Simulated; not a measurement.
# Sm4Cd2Si4, r2SCAN: a self-consistent calculation at fixed positions

Program: an electronic-structure code (development build), plane waves with its own PAW datasets. The cell is disordered. It was generated, and needn't be a real material.

## Input

Lengths are in Å, energies in eV and positions fractional. Keys for the starting density, mixing and convergence are left out.

```yaml
crystal:
  lattice:
    - [5.952324, 0.24764, -0.128882]
    - [-0.480058, 6.318888, -0.646581]
    - [-0.849701, -0.345305, 6.511298]
  atoms:
    - { symbol: Sm, position: [0.885004, 0.16435, 0.864874] }
    - { symbol: Sm, position: [0.130073, 0.79935, 0.145906] }
    - { symbol: Sm, position: [0.342339, 0.99439, 0.651648] }
    - { symbol: Sm, position: [0.848089, 0.266062, 0.374084] }
    - { symbol: Cd, position: [0.671367, 0.600184, 0.902634] }
    - { symbol: Cd, position: [0.650403, 0.707331, 0.411912] }
    - { symbol: Si, position: [0.561038, 0.96223, 0.069463] }
    - { symbol: Si, position: [0.266861, 0.431232, 0.800657] }
    - { symbol: Si, position: [0.275342, 0.370063, 0.146427] }
    - { symbol: Si, position: [0.246696, 0.553237, 0.478074] }
kpoints:
  mp_grid: { grid: [3, 3, 3], shift: [0.5, 0.0, 0.5] }
magnetization:
  spin_polarized: false
scf:
  occupations: { method: gaussian, width: 0.0315 }
  lower_state_search: standard
hamiltonian:
  pseudopotentials: { kind: paw }
  xc: r2scan
basis:
  ecutwfc: 500
```

## Result

- Free energy: -52104.8208 eV per cell, -5210.4821 eV per atom (its zero depends on the PAW datasets)
- Energy extrapolated to zero smearing: -52104.8179 eV per cell
- Valence electrons: 120
- k-points at the start of the run: 14
- Spin: not polarised

Electrons near each atom are the smooth valence density's integral over a sphere (radii in Å: Sm 1.40, Cd 1.40, Si 1.40). The spheres may overlap, only waves up to 11 Å⁻¹ are summed, and the values aren't ionic charges.

| Atom | Electrons |
|---|---|
| Sm 1 | 13.86 |
| Sm 2 | 13.80 |
| Sm 3 | 13.81 |
| Sm 4 | 13.77 |
| Cd 5 | 18.89 |
| Cd 6 | 18.78 |
| Si 7 | 3.36 |
| Si 8 | 3.50 |
| Si 9 | 3.36 |
| Si 10 | 3.51 |

Long-wave Fourier components of the smooth valence density, as its integral over the cell times exp(-iG·r), in electrons:

| h k l | d, Å | Re | Im |
|---|---|---|---|
| 0 0 1 | 6.425 | 1.93 | 0.43 |
| 0 1 0 | 6.295 | -0.97 | 14.6 |
| 1 0 0 | 5.880 | -2.91 | 21.3 |
| 0 1 -1 | 4.876 | -15.3 | -4.63 |
| 1 0 -1 | 4.728 | 7.87 | 8.95 |
| 1 -1 0 | 4.420 | 5.87 | 2.99 |
| 0 1 1 | 4.194 | 5.79 | 5.70 |
| 1 1 0 | 4.184 | 7.57 | -38.0 |
| 1 0 1 | 4.030 | 9.87 | -7.47 |
| 1 1 -1 | 3.906 | 2.54 | 13.9 |
| 1 -1 -1 | 3.666 | 2.55 | -12.0 |
| 1 -1 1 | 3.617 | 7.17 | -2.05 |
| 0 0 2 | 3.213 | 5.14 | 25.4 |
| 1 1 1 | 3.208 | 22.1 | 2.44 |

This state isn't known to be the ground state.
